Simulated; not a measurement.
# Ni4Si4Nd2, PBE: a self-consistent calculation at fixed positions

Program: an electronic-structure code (development build), plane waves with its own PAW datasets. The cell matches entry 1523209 of the Crystallography Open Database, at 1.021 times its volume per atom.

## Input

Lengths are in Å, energies in eV and positions fractional. Keys for the starting density, mixing and convergence are left out.

```yaml
crystal:
  lattice:
    - [-2.02368452, 2.02368452, 4.82230073]
    - [2.02368452, -2.02368452, 4.82230073]
    - [4.04736904, 4.04736904, -9.64460147]
  atoms:
    - { symbol: Ni, position: [0.75, 0.25, 0.25], spin: 2.0 }
    - { symbol: Ni, position: [0.75, 0.25, 0.75], spin: 2.0 }
    - { symbol: Ni, position: [0.25, 0.75, 0.25], spin: 2.0 }
    - { symbol: Ni, position: [0.25, 0.75, 0.75], spin: 2.0 }
    - { symbol: Si, position: [0.41, 0.41, 0.0] }
    - { symbol: Si, position: [0.41, 0.41, 0.5] }
    - { symbol: Si, position: [0.59, 0.59, 0.0] }
    - { symbol: Si, position: [0.59, 0.59, 0.5] }
    - { symbol: Nd, position: [0.0, 0.0, 0.0], spin: 3.0 }
    - { symbol: Nd, position: [0.0, 0.0, 0.5], spin: 3.0 }
kpoints:
  mp_grid: { grid: [5, 5, 3], shift: [0.5, 0.5, 0.5] }
magnetization:
  spin_polarized: true
scf:
  occupations: { method: fermi_dirac }
hamiltonian:
  pseudopotentials: { kind: paw }
  xc: pbe
basis:
  ecutwfc: 420
```

## Result

- Free energy: -40562.9080 eV per cell, -4056.2908 eV per atom (its zero depends on the PAW datasets)
- Energy extrapolated to zero smearing: -40562.7337 eV per cell
- Valence electrons: 116
- k-points at the start of the run: 24
- Spin: collinear
- Total spin moment of the cell: about 6.4 μB

Electrons near each atom are the smooth valence density's integral over a sphere (radii in Å: Ni 1.38, Si 1.40, Nd 1.40). The spheres may overlap, only waves up to 11 Å⁻¹ are summed, and the values aren't ionic charges. The spin moments are the program's own, from other spheres that don't overlap.

| Atom | Electrons | Spin moment, μB |
|---|---|---|
| Ni 1 | 17.50 | 0.01 |
| Ni 2 | 17.50 | 0.01 |
| Ni 3 | 17.50 | 0.01 |
| Ni 4 | 17.50 | 0.01 |
| Si 5 | 4.18 | -0.01 |
| Si 6 | 4.18 | -0.01 |
| Si 7 | 4.18 | -0.01 |
| Si 8 | 4.18 | -0.01 |
| Nd 9 | 11.64 | 3.06 |
| Nd 10 | 11.64 | 3.06 |

Long-wave Fourier components of the smooth valence density, as its integral over the cell times exp(-iG·r), in electrons:

| h k l | d, Å | Re | Im |
|---|---|---|---|
| 1 1 -2 | 4.822 | -39.4 | 0.00 |
| 0 1 0 | 3.732 | 10.4 | 0.00 |
| 0 1 -2 | 3.732 | 10.4 | 0.00 |
| 1 0 -2 | 3.732 | 10.4 | 0.00 |
| 1 0 0 | 3.732 | 10.4 | 0.00 |
| 1 -1 0 | 2.862 | -37.0 | 0.00 |
| 0 0 2 | 2.862 | -37.0 | 0.00 |
| 1 2 -2 | 2.517 | 10.0 | 0.00 |
| 1 2 -4 | 2.517 | 10.0 | 0.00 |
| 2 1 -4 | 2.517 | 10.0 | 0.00 |
| 2 1 -2 | 2.517 | 10.0 | 0.00 |
| 0 2 -2 | 2.461 | 59.5 | 0.00 |
| 1 1 -4 | 2.461 | 59.5 | 0.00 |
| 2 0 -2 | 2.461 | 59.5 | 0.00 |

This state isn't known to be the ground state. An open f shell has many self-consistent states, and a run often ends in a higher one.
